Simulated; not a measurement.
# SnSrLi2S4Se, revPBE: a self-consistent calculation at fixed positions

Program: an electronic-structure code (development build), plane waves with its own PAW datasets. The cell is a crystal's, with a point defect. It was generated, and needn't be a real material.

## Input

Lengths are in Å, energies in eV and positions fractional. Keys for the starting density, mixing and convergence are left out.

```yaml
crystal:
  lattice:
    - [-3.557885, 3.648954, 4.301521]
    - [3.70043, -3.540772, 4.33042]
    - [3.41831, 3.401197, -4.210541]
  atoms:
    - { symbol: Sn, position: [0.002667, 0.994307, 0.023966] }
    - { symbol: Sr, position: [0.494547, 0.497741, 0.004491] }
    - { symbol: Li, position: [0.29142, 0.752218, 0.522336] }
    - { symbol: Li, position: [0.759941, 0.235812, 0.489954] }
    - { symbol: S, position: [0.03309, 0.033902, 0.401469] }
    - { symbol: S, position: [0.983892, 0.354844, 0.001065] }
    - { symbol: S, position: [0.650888, 0.654551, 0.586003] }
    - { symbol: S, position: [0.351663, 0.955421, 0.987008] }
    - { symbol: Se, position: [0.105055, 0.67486, 0.708346] }
kpoints:
  mp_grid: { grid: [3, 3, 4], shift: [0.0, 0.0, 0.5] }
magnetization:
  spin_polarized: false
scf:
  occupations: { method: fermi_dirac }
  lower_state_search: "off"
hamiltonian:
  pseudopotentials: { kind: paw }
  xc: revpbe
basis:
  ecutwfc: 420
```

## Result

- Free energy: -19084.6254 eV per cell, -2120.5139 eV per atom (its zero depends on the PAW datasets)
- Energy extrapolated to zero smearing: -19084.6204 eV per cell
- Valence electrons: 70
- k-points at the start of the run: 18
- Spin: not polarised

Electrons near each atom are the smooth valence density's integral over a sphere (radii in Å: Sn 1.40, Sr 1.40, Li 1.40, S 1.32, Se 1.40). The spheres may overlap, only waves up to 11 Å⁻¹ are summed, and the values aren't ionic charges.

| Atom | Electrons |
|---|---|
| Sn 1 | 12.46 |
| Sr 2 | 7.92 |
| Li 3 | 2.95 |
| Li 4 | 2.51 |
| S 5 | 5.42 |
| S 6 | 5.27 |
| S 7 | 5.34 |
| S 8 | 6.22 |
| Se 9 | 16.01 |

Long-wave Fourier components of the smooth valence density, as its integral over the cell times exp(-iG·r), in electrons:

| h k l | d, Å | Re | Im |
|---|---|---|---|
| 0 1 0 | 5.581 | 1.32 | 13.4 |
| 1 0 0 | 5.528 | 18.7 | -9.50 |
| 1 0 -1 | 5.398 | -4.42 | -8.72 |
| 0 1 -1 | 5.387 | 20.6 | 3.31 |
| 1 -1 0 | 5.108 | 3.56 | -4.45 |
| 0 0 1 | 4.907 | 10.9 | 11.6 |
| 1 1 -1 | 4.313 | 17.1 | -2.79 |
| 1 -1 -1 | 3.556 | 5.58 | 13.2 |
| 1 -1 1 | 3.522 | 15.3 | -12.2 |
| 1 1 0 | 3.309 | 18.6 | 1.70 |
| 0 2 -1 | 3.304 | 10.0 | 21.9 |
| 2 0 -1 | 3.287 | 5.92 | 9.99 |
| 1 1 -2 | 3.174 | 8.06 | -15.6 |
| 1 -2 0 | 3.041 | 2.05 | 4.79 |

This state isn't known to be the ground state.
